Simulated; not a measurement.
# Ga2Ge2Li2, PBE: a self-consistent calculation at fixed positions

Program: an electronic-structure code (development build), plane waves with its own PAW datasets. The cell matches entry 1534280 of the Crystallography Open Database, at 1.009 times its volume per atom.

## Input

Lengths are in Å, energies in eV and positions fractional. Keys for the starting density, mixing and convergence are left out.

```yaml
crystal:
  lattice:
    - [4.18754, 0.0, 0.0]
    - [-2.09377, 3.62652, 0.0]
    - [0.0, 0.0, 6.803373]
  atoms:
    - { symbol: Ga, position: [0.3333, 0.6667, 0.059] }
    - { symbol: Ga, position: [0.6666, 0.3333, 0.559] }
    - { symbol: Ge, position: [0.3333, 0.6667, 0.444] }
    - { symbol: Ge, position: [0.6666, 0.3333, 0.944] }
    - { symbol: Li, position: [0.0, 0.0, 0.247] }
    - { symbol: Li, position: [0.0, 0.0, 0.747] }
kpoints:
  mp_grid: { grid: [5, 5, 3], shift: [0.0, 0.0, 0.0] }
magnetization:
  spin_polarized: false
scf:
  occupations: { method: fermi_dirac }
  lower_state_search: "off"
hamiltonian:
  pseudopotentials: { kind: paw }
  xc: pbe
basis:
  ecutwfc: 420
```

## Result

- Free energy: -16566.8903 eV per cell, -2761.1484 eV per atom (its zero depends on the PAW datasets)
- Energy extrapolated to zero smearing: -16566.8756 eV per cell
- Valence electrons: 60
- k-points at the start of the run: 24
- Spin: not polarised

Electrons near each atom are the smooth valence density's integral over a sphere (radii in Å: Ga 1.40, Ge 1.40, Li 1.40). The spheres may overlap, only waves up to 11 Å⁻¹ are summed, and the values aren't ionic charges.

| Atom | Electrons |
|---|---|
| Ga 1 | 12.23 |
| Ga 2 | 12.23 |
| Ge 3 | 13.13 |
| Ge 4 | 13.13 |
| Li 5 | 2.66 |
| Li 6 | 2.66 |

Long-wave Fourier components of the smooth valence density, as its integral over the cell times exp(-iG·r), in electrons:

| h k l | d, Å | Re | Im |
|---|---|---|---|
| 0 1 0 | 3.627 | -16.7 | 0.00 |
| 1 0 0 | 3.627 | -16.7 | -0.01 |
| 1 -1 0 | 3.627 | -16.7 | -0.01 |
| 0 0 2 | 3.402 | 26.2 | 0.19 |
| 0 1 1 | 3.200 | 11.9 | -1.17 |
| 0 1 -1 | 3.200 | -11.9 | -1.17 |
| 1 0 1 | 3.200 | -11.9 | 1.17 |
| 1 0 -1 | 3.200 | 11.9 | 1.18 |
| 1 -1 1 | 3.200 | 11.9 | -1.17 |
| 1 -1 -1 | 3.200 | -11.9 | -1.18 |
| 0 1 2 | 2.481 | -15.8 | -0.20 |
| 0 1 -2 | 2.481 | -15.8 | 0.20 |
| 1 0 2 | 2.481 | -15.8 | -0.20 |
| 1 0 -2 | 2.481 | -15.8 | 0.20 |

This state isn't known to be the ground state.
